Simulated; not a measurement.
# F10As2, a composed functional: a self-consistent calculation at fixed positions

Program: an electronic-structure code (development build), plane waves with its own PAW datasets. The cell is strained, with displaced atoms. It was generated, and needn't be a real material.

## Input

Lengths are in Å, energies in eV and positions fractional. Keys for the starting density, mixing and convergence are left out.

```yaml
crystal:
  lattice:
    - [2.994673, 5.101807, -0.013438]
    - [-3.011021, 5.111245, -0.035211]
    - [0.024198, -0.031217, 6.554092]
  atoms:
    - { symbol: F, position: [0.335428, 0.344006, 0.966724] }
    - { symbol: F, position: [0.655692, 0.661575, 0.479392] }
    - { symbol: F, position: [0.325446, 0.331908, 0.516416] }
    - { symbol: F, position: [0.658697, 0.687994, 0.015973] }
    - { symbol: F, position: [0.157761, 0.157278, 0.253608] }
    - { symbol: F, position: [0.840603, 0.326352, 0.732645] }
    - { symbol: F, position: [0.654319, 0.183419, 0.249916] }
    - { symbol: F, position: [0.820318, 0.824554, 0.748987] }
    - { symbol: F, position: [0.163225, 0.656111, 0.232032] }
    - { symbol: F, position: [0.350369, 0.844011, 0.759133] }
    - { symbol: As, position: [0.329246, 0.342923, 0.247081] }
    - { symbol: As, position: [0.678121, 0.648589, 0.739026] }
kpoints:
  mp_grid: { grid: [4, 4, 3], shift: [0.0, 0.0, 0.0] }
magnetization:
  spin_polarized: false
scf:
  occupations: { method: fermi_dirac }
  lower_state_search: "off"
hamiltonian:
  pseudopotentials: { kind: paw }
  xc: { exchange: r2scan, correlation: pbe }
basis:
  ecutwfc: 500
```

## Result

- Free energy: -17822.5614 eV per cell, -1485.2135 eV per atom (its zero depends on the PAW datasets)
- Energy extrapolated to zero smearing: -17822.5614 eV per cell
- Valence electrons: 100
- k-points at the start of the run: 26
- Spin: not polarised

Electrons near each atom are the smooth valence density's integral over a sphere (radii in Å: F 0.96, As 1.40). The spheres may overlap, only waves up to 11 Å⁻¹ are summed, and the values aren't ionic charges.

| Atom | Electrons |
|---|---|
| F 1 | 6.72 |
| F 2 | 6.81 |
| F 3 | 6.76 |
| F 4 | 6.74 |
| F 5 | 6.69 |
| F 6 | 6.79 |
| F 7 | 6.79 |
| F 8 | 6.85 |
| F 9 | 6.83 |
| F 10 | 6.78 |
| As 11 | 16.63 |
| As 12 | 17.29 |

Long-wave Fourier components of the smooth valence density, as the integral over the cell of the density times exp(-iG·r), in electrons:

| h k l | d, Å | Re | Im |
|---|---|---|---|
| 0 0 1 | 6.554 | -0.45 | 0.52 |
| 0 1 0 | 5.184 | -20.6 | -0.40 |
| 1 0 0 | 5.170 | -19.0 | 0.16 |
| 1 1 0 | 5.106 | -19.1 | -1.22 |
| 0 1 -1 | 4.088 | 27.4 | 1.49 |
| 1 0 1 | 4.062 | -28.4 | -2.34 |
| 1 0 -1 | 4.056 | 27.8 | -1.37 |
| 1 1 -1 | 4.047 | -28.0 | 4.79 |
| 0 1 1 | 4.044 | -25.5 | 1.65 |
| 1 1 1 | 4.010 | 28.2 | 0.58 |
| 0 0 2 | 3.277 | -31.7 | -1.95 |
| 1 -1 0 | 3.003 | 30.1 | 0.83 |
| 1 2 0 | 2.966 | 29.7 | -5.36 |
| 2 1 0 | 2.958 | 30.3 | -0.10 |

This state isn't known to be the ground state.
